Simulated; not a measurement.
# NdCo, PBE: a self-consistent calculation at fixed positions

Program: an electronic-structure code (development build), plane waves with its own PAW datasets. The cell is a known structure type with other elements put in, then strained and with its atoms displaced. It was generated, and needn't be a real material.

## Input

Lengths are in Å, energies in eV and positions fractional. Keys for the starting density, mixing and convergence are left out.

```yaml
crystal:
  lattice:
    - [3.406424, 0.028694, -0.024458]
    - [0.028694, 3.303599, -0.01524]
    - [-0.024458, -0.01524, 3.541302]
  atoms:
    - { symbol: Nd, position: [0.991725, 0.998497, 0.008543] }
    - { symbol: Co, position: [0.50906, 0.507973, 0.481686] }
kpoints:
  mp_grid: { grid: [5, 5, 5], shift: [0.0, 0.5, 0.5] }
magnetization:
  spin_polarized: false
scf:
  occupations: { method: fermi_dirac }
  lower_state_search: "off"
hamiltonian:
  pseudopotentials: { kind: paw }
  xc: pbe
basis:
  ecutwfc: 420
```

## Result

- Free energy: -12455.7946 eV per cell, -6227.8973 eV per atom (its zero depends on the PAW datasets)
- Energy extrapolated to zero smearing: -12455.5544 eV per cell
- Valence electrons: 31
- k-points at the start of the run: 63
- Spin: not polarised

Electrons near each atom are the smooth valence density's integral over a sphere (radii in Å: Nd 1.40, Co 1.39). The spheres may overlap, only waves up to 11 Å⁻¹ are summed, and the values aren't ionic charges.

| Atom | Electrons |
|---|---|
| Nd 1 | 11.66 |
| Co 2 | 16.51 |

Long-wave Fourier components of the smooth valence density, as its integral over the cell times exp(-iG·r), in electrons:

| h k l | d, Å | Re | Im |
|---|---|---|---|
| 0 0 1 | 3.541 | -5.67 | -2.01 |
| 1 0 0 | 3.406 | -5.84 | 1.17 |
| 0 1 0 | 3.303 | -5.89 | 0.74 |
| 1 0 -1 | 2.472 | 15.9 | -1.41 |
| 1 0 1 | 2.438 | 15.9 | 0.64 |
| 0 1 -1 | 2.426 | 15.6 | -1.53 |
| 0 1 1 | 2.405 | 15.6 | 0.52 |
| 1 1 0 | 2.392 | 15.5 | -0.90 |
| 1 -1 0 | 2.351 | 15.3 | 0.11 |
| 1 1 -1 | 1.997 | -6.13 | 2.46 |
| 1 1 1 | 1.967 | -6.34 | -0.05 |
| 1 -1 -1 | 1.962 | -6.29 | 1.43 |
| 1 -1 1 | 1.956 | -6.29 | -1.04 |
| 0 0 2 | 1.770 | 10.4 | 1.72 |

This state isn't known to be the ground state.
